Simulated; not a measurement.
# Nd2Co2InC, PBE: a self-consistent calculation at fixed positions

Program: an electronic-structure code (development build), plane waves with its own PAW datasets. The cell is a known structure type with other elements put in, at an estimated volume. It was generated, and needn't be a real material.

## Input

Lengths are in Å, energies in eV and positions fractional. Keys for the starting density, mixing and convergence are left out.

```yaml
crystal:
  lattice:
    - [-2.11320486, 3.13793103, 4.51304424]
    - [4.22640972, 0.0, 0.0]
    - [2.11320486, 3.13793103, -4.51304424]
  atoms:
    - { symbol: Nd, position: [0.19023, 0.69023, 0.80977] }
    - { symbol: Nd, position: [0.80977, 0.30977, 0.19023] }
    - { symbol: Co, position: [0.292, 0.0, 0.292] }
    - { symbol: Co, position: [0.708, 0.0, 0.708] }
    - { symbol: In, position: [0.5, 0.5, 0.5] }
    - { symbol: C, position: [0.0, 0.0, 0.0] }
kpoints:
  mp_grid: { grid: [4, 5, 4], shift: [0.0, 0.0, 0.0] }
magnetization:
  spin_polarized: true
scf:
  occupations: { method: cold, width: 0.039 }
hamiltonian:
  pseudopotentials: { kind: paw }
  xc: pbe
basis:
  ecutwfc: 420
```

## Result

- Free energy: -30764.2970 eV per cell, -5127.3828 eV per atom (its zero depends on the PAW datasets)
- Energy extrapolated to zero smearing: -30764.2964 eV per cell
- Valence electrons: 79
- k-points at the start of the run: 27
- Spin: collinear
- Total spin moment of the cell: about 6.6 μB

Electrons near each atom are the smooth valence density's integral over a sphere (radii in Å: Nd 1.40, Co 1.39, In 1.40, C 1.06). The spheres may overlap, only waves up to 11 Å⁻¹ are summed, and the values aren't ionic charges. The spin moments are the program's own, from other spheres that don't overlap.

| Atom | Electrons | Spin moment, μB |
|---|---|---|
| Nd 1 | 11.53 | 3.23 |
| Nd 2 | 11.53 | 3.23 |
| Co 3 | 17.09 | -0.22 |
| Co 4 | 17.09 | -0.22 |
| In 5 | 11.84 | 0.00 |
| C 6 | 3.83 | -0.01 |

Long-wave Fourier components of the smooth valence density, as its integral over the cell times exp(-iG·r), in electrons:

| h k l | d, Å | Re | Im |
|---|---|---|---|
| 0 0 1 | 5.153 | -7.50 | 0.00 |
| 1 0 0 | 5.153 | -7.50 | 0.00 |
| 1 0 -1 | 4.513 | 28.8 | 0.00 |
| 0 1 0 | 3.828 | 15.7 | 0.00 |
| 1 -1 -1 | 3.828 | 15.7 | 0.00 |
| 0 1 1 | 3.506 | -11.5 | 0.00 |
| 1 -1 0 | 3.506 | -11.5 | 0.00 |
| 1 0 1 | 3.138 | 1.93 | 0.00 |
| 0 1 -1 | 2.768 | 11.6 | 0.00 |
| 1 1 0 | 2.768 | 11.6 | 0.00 |
| 1 -1 -2 | 2.768 | 11.6 | 0.00 |
| 2 -1 -1 | 2.768 | 11.6 | 0.00 |
| 1 0 -2 | 2.713 | -21.4 | 0.00 |
| 2 0 -1 | 2.713 | -21.4 | 0.00 |

This state isn't known to be the ground state. An open f shell has many self-consistent states, and a run often ends in a higher one.
